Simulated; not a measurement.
# Br8Sn4In, a composed functional: a self-consistent calculation at fixed positions

Program: an electronic-structure code (development build), plane waves with its own PAW datasets. The cell is a crystal's, with a point defect. It was generated, and needn't be a real material.

## Input

Lengths are in Å, energies in eV and positions fractional. Keys for the starting density, mixing and convergence are left out.

```yaml
crystal:
  lattice:
    - [8.281413, -0.00746, 0.00812]
    - [-0.008814, 9.801631, 0.003604]
    - [0.004616, 0.001734, 4.711362]
  atoms:
    - { symbol: Br, position: [0.038198, 0.864866, 0.241138] }
    - { symbol: Br, position: [0.984865, 0.160729, 0.740617] }
    - { symbol: Br, position: [0.521169, 0.643821, 0.255648] }
    - { symbol: Br, position: [0.488638, 0.355694, 0.711992] }
    - { symbol: Br, position: [0.662375, 0.08333, 0.256512] }
    - { symbol: Br, position: [0.355007, 0.952445, 0.763796] }
    - { symbol: Br, position: [0.147738, 0.394227, 0.262324] }
    - { symbol: Br, position: [0.850221, 0.578823, 0.700701] }
    - { symbol: Sn, position: [0.243927, 0.06178, 0.248077] }
    - { symbol: Sn, position: [0.75582, 0.920723, 0.738909] }
    - { symbol: Sn, position: [0.728426, 0.428182, 0.245184] }
    - { symbol: Sn, position: [0.248993, 0.577183, 0.734321] }
    - { symbol: In, position: [0.060482, 0.768439, 0.723663] }
kpoints:
  mp_grid: { grid: [2, 2, 4], shift: [0.5, 0.0, 0.0] }
magnetization:
  spin_polarized: false
scf:
  occupations: { method: cold, width: 0.241 }
  lower_state_search: "off"
hamiltonian:
  pseudopotentials: { kind: paw }
  xc: { exchange: pbe, correlation: lda }
basis:
  ecutwfc: 420
```

## Result

- Free energy: -52564.9774 eV per cell, -4043.4598 eV per atom (its zero depends on the PAW datasets)
- Energy extrapolated to zero smearing: -52564.9674 eV per cell
- Valence electrons: 125
- k-points at the start of the run: 8
- Spin: not polarised

Electrons near each atom are the smooth valence density's integral over a sphere (radii in Å: Br 1.40, Sn 1.40, In 1.40). The spheres may overlap, only waves up to 11 Å⁻¹ are summed, and the values aren't ionic charges.

| Atom | Electrons |
|---|---|
| Br 1 | 6.36 |
| Br 2 | 6.07 |
| Br 3 | 6.10 |
| Br 4 | 6.09 |
| Br 5 | 6.07 |
| Br 6 | 6.19 |
| Br 7 | 6.05 |
| Br 8 | 6.22 |
| Sn 9 | 12.08 |
| Sn 10 | 12.03 |
| Sn 11 | 11.97 |
| Sn 12 | 12.18 |
| In 13 | 11.92 |

Long-wave Fourier components of the smooth valence density, as its integral over the cell times exp(-iG·r), in electrons:

| h k l | d, Å | Re | Im |
|---|---|---|---|
| 0 1 0 | 9.802 | 2.33 | 10.7 |
| 1 0 0 | 8.281 | 10.4 | -4.61 |
| 1 -1 0 | 6.331 | 1.67 | -12.7 |
| 1 1 0 | 6.320 | 9.49 | 7.98 |
| 0 2 0 | 4.901 | 22.1 | 2.98 |
| 0 0 1 | 4.711 | -6.02 | 9.86 |
| 0 1 1 | 4.247 | -19.2 | -1.15 |
| 0 1 -1 | 4.245 | 24.0 | -2.15 |
| 1 -2 0 | 4.221 | 6.18 | 0.08 |
| 1 2 0 | 4.214 | -27.6 | 4.25 |
| 2 0 0 | 4.141 | -21.6 | -10.9 |
| 1 0 1 | 4.098 | 1.64 | 9.52 |
| 1 0 -1 | 4.092 | -4.60 | -9.99 |
| 2 -1 0 | 3.817 | -1.42 | -3.61 |

This state isn't known to be the ground state.
